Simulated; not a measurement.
# Rh3TbB, r2SCAN with spin-orbit coupling: a self-consistent calculation at fixed positions

Program: an electronic-structure code (development build), plane waves with its own PAW datasets. The cell is a known structure type with other elements put in, at an estimated volume. It was generated, and needn't be a real material.

## Input

Lengths are in Å, energies in eV and positions fractional. Keys for the starting density, mixing and convergence are left out.

```yaml
crystal:
  lattice:
    - [4.226842, 0.0, 0.0]
    - [0.0, 4.226842, 0.0]
    - [0.0, 0.0, 4.226842]
  atoms:
    - { symbol: Rh, position: [0.0, 0.5, 0.5], spin: 1, spin_axis: [0.0, 0.0, 1.0] }
    - { symbol: Rh, position: [0.5, 0.0, 0.5], spin: -1, spin_axis: [0.0, 0.0, 1.0] }
    - { symbol: Rh, position: [0.5, 0.5, 0.0], spin: 1, spin_axis: [0.0, 0.0, 1.0] }
    - { symbol: Tb, position: [0.0, 0.0, 0.0], spin: -6, spin_axis: [0.0, 0.0, 1.0] }
    - { symbol: B, position: [0.5, 0.5, 0.5] }
kpoints:
  mp_grid: { grid: [4, 4, 4], shift: [0.0, 0.0, 0.0] }
magnetization:
  noncollinear: true
  spin_orbit: true
scf:
  occupations: { method: fermi_dirac }
hamiltonian:
  pseudopotentials: { kind: paw_fr }
  xc: r2scan
basis:
  ecutwfc: 500
```

## Result

- Free energy: -29323.2149 eV per cell, -5864.6430 eV per atom (its zero depends on the PAW datasets)
- Energy extrapolated to zero smearing: -29323.1618 eV per cell
- Valence electrons: 73
- k-points at the start of the run: 27
- Spin: spinor wavefunctions
- Total spin moment of the cell: about (0.0, 0.0, -6.1) μB

Electrons near each atom are the smooth valence density's integral over a sphere (radii in Å: Rh 1.40, Tb 1.40, B 1.15). The spheres may overlap, only waves up to 11 Å⁻¹ are summed, and the values aren't ionic charges. The spin moments are the program's own, under a smooth weight round each atom that overlaps its neighbours', so an atom can show some of a neighbour's spin and they needn't add up to the total.

| Atom | Electrons | Spin moment (x, y, z), μB |
|---|---|---|
| Rh 1 | 16.45 | 0.00, 0.00, 0.01 |
| Rh 2 | 16.45 | 0.00, 0.00, 0.01 |
| Rh 3 | 16.44 | 0.00, 0.00, 0.01 |
| Tb 4 | 16.75 | 0.00, 0.00, -5.84 |
| B 5 | 3.31 | 0.00, 0.00, 0.00 |

Long-wave Fourier components of the smooth valence density, as its integral over the cell times exp(-iG·r), in electrons:

| h k l | d, Å | Re | Im |
|---|---|---|---|
| 0 0 1 | 4.227 | -1.08 | 0.00 |
| 0 1 0 | 4.227 | -1.09 | 0.00 |
| 1 0 0 | 4.227 | -1.09 | 0.00 |
| 0 1 1 | 2.989 | 2.02 | 0.00 |
| 0 1 -1 | 2.989 | 2.02 | 0.00 |
| 1 0 1 | 2.989 | 2.03 | 0.00 |
| 1 0 -1 | 2.989 | 2.03 | 0.00 |
| 1 1 0 | 2.989 | 2.02 | 0.00 |
| 1 -1 0 | 2.989 | 2.02 | 0.00 |
| 1 1 1 | 2.440 | 34.7 | 0.00 |
| 1 1 -1 | 2.440 | 34.7 | 0.00 |
| 1 -1 1 | 2.440 | 34.7 | 0.00 |
| 1 -1 -1 | 2.440 | 34.7 | 0.00 |
| 0 0 2 | 2.113 | 30.3 | 0.00 |

This state isn't known to be the ground state. An open f shell has many self-consistent states, and a run often ends in a higher one.
